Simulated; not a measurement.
# Ru4La2, r2SCAN: a self-consistent calculation at fixed positions

Program: an electronic-structure code (development build), plane waves with its own PAW datasets. The cell matches entry 1539030 of the Crystallography Open Database, at 1.037 times its volume per atom.

## Input

Lengths are in Å, energies in eV and positions fractional. Keys for the starting density, mixing and convergence are left out.

```yaml
crystal:
  lattice:
    - [0.0, 3.89850381, 3.89850381]
    - [3.89850381, 0.0, 3.89850381]
    - [3.89850381, 3.89850381, 0.0]
  atoms:
    - { symbol: Ru, position: [0.625, 0.625, 0.625] }
    - { symbol: Ru, position: [0.125, 0.625, 0.625] }
    - { symbol: Ru, position: [0.625, 0.625, 0.125] }
    - { symbol: Ru, position: [0.625, 0.125, 0.625] }
    - { symbol: La, position: [0.0, 0.0, 0.0] }
    - { symbol: La, position: [0.25, 0.25, 0.25] }
kpoints:
  mp_grid: { grid: [4, 4, 4], shift: [0.0, 0.0, 0.0] }
magnetization:
  spin_polarized: false
scf:
  occupations: { method: fermi_dirac }
  lower_state_search: "off"
hamiltonian:
  pseudopotentials: { kind: paw }
  xc: r2scan
basis:
  ecutwfc: 500
```

## Result

- Free energy: -36092.6991 eV per cell, -6015.4498 eV per atom (its zero depends on the PAW datasets)
- Energy extrapolated to zero smearing: -36092.5520 eV per cell
- Valence electrons: 86
- k-points at the start of the run: 8
- Spin: not polarised

Electrons near each atom are the smooth valence density's integral over a sphere (radii in Å: Ru 1.40, La 1.40). The spheres may overlap, only waves up to 11 Å⁻¹ are summed, and the values aren't ionic charges.

| Atom | Electrons |
|---|---|
| Ru 1 | 15.12 |
| Ru 2 | 15.12 |
| Ru 3 | 15.12 |
| Ru 4 | 15.12 |
| La 5 | 8.33 |
| La 6 | 8.33 |

Long-wave Fourier components of the smooth valence density, as its integral over the cell times exp(-iG·r), in electrons:

| h k l | d, Å | Re | Im |
|---|---|---|---|
| 0 0 1 | 4.502 | -11.2 | 11.2 |
| 0 1 0 | 4.502 | -11.2 | 11.2 |
| 1 0 0 | 4.502 | -11.2 | 11.2 |
| 1 1 1 | 4.502 | -11.2 | -11.2 |
| 0 1 -1 | 2.757 | 6.63 | 0.00 |
| 1 0 -1 | 2.757 | 6.63 | 0.00 |
| 1 1 2 | 2.757 | 6.63 | 0.00 |
| 1 2 1 | 2.757 | 6.63 | 0.00 |
| 1 -1 0 | 2.757 | 6.63 | 0.00 |
| 2 1 1 | 2.757 | 6.63 | 0.00 |
| 0 1 2 | 2.351 | 12.8 | 12.8 |
| 0 2 1 | 2.351 | 12.8 | 12.8 |
| 1 0 2 | 2.351 | 12.8 | 12.8 |
| 1 1 -1 | 2.351 | 12.8 | -12.8 |

This state isn't known to be the ground state.
